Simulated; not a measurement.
# Au, PBE: a self-consistent calculation at fixed positions

Program: an electronic-structure code (development build), plane waves with its own PAW datasets. The system is an isolated atom, molecule or cluster in a periodic box.

## Input

Lengths are in Å, energies in eV and positions fractional. Keys for the starting density, mixing and convergence are left out.

```yaml
crystal:
  lattice:
    - [11.233, 0.0, 0.0]
    - [0.0, 8.726468, 0.0]
    - [0.0, 0.0, 10.069377]
  atoms:
    - { symbol: Au, position: [0.968756, 0.149277, 0.786753] }
kpoints:
  mp_grid: { grid: [1, 1, 1], shift: [0.0, 0.0, 0.0] }
magnetization:
  spin_polarized: false
scf:
  occupations: { method: fermi_dirac }
  lower_state_search: "off"
hamiltonian:
  pseudopotentials: { kind: paw }
  xc: pbe
basis:
  ecutwfc: 420
```

## Result

- Free energy: -13146.2448 eV per cell, -13146.2448 eV per atom (its zero depends on the PAW datasets)
- Energy extrapolated to zero smearing: -13146.1754 eV per cell
- Valence electrons: 19
- k-points at the start of the run: 1
- Spin: not polarised

Electrons near each atom are the smooth valence density's integral over a sphere (radii in Å: Au 1.40). The spheres may overlap, only waves up to 11 Å⁻¹ are summed, and the values aren't ionic charges.

| Atom | Electrons |
|---|---|
| Au 1 | 17.55 |

Long-wave Fourier components of the smooth valence density, as its integral over the cell times exp(-iG·r), in electrons:

| h k l | d, Å | Re | Im |
|---|---|---|---|
| 1 0 0 | 11.233 | 17.9 | 3.57 |
| 0 0 1 | 10.069 | 4.14 | 17.6 |
| 0 1 0 | 8.726 | 10.5 | -14.4 |
| 1 0 1 | 7.498 | 0.60 | 17.4 |
| 1 0 -1 | 7.498 | 7.23 | -15.9 |
| 1 1 0 | 6.891 | 12.7 | -11.6 |
| 1 -1 0 | 6.891 | 7.26 | 15.6 |
| 0 1 1 | 6.595 | 15.7 | 6.66 |
| 0 1 -1 | 6.595 | -11.1 | -12.9 |
| 1 1 1 | 5.687 | 13.6 | 9.25 |
| 1 1 -1 | 5.687 | -8.03 | -14.3 |
| 1 -1 1 | 5.687 | -12.9 | 10.2 |
| 1 -1 -1 | 5.687 | 16.1 | -3.35 |
| 2 0 0 | 5.617 | 15.1 | 6.27 |

This state isn't known to be the ground state.
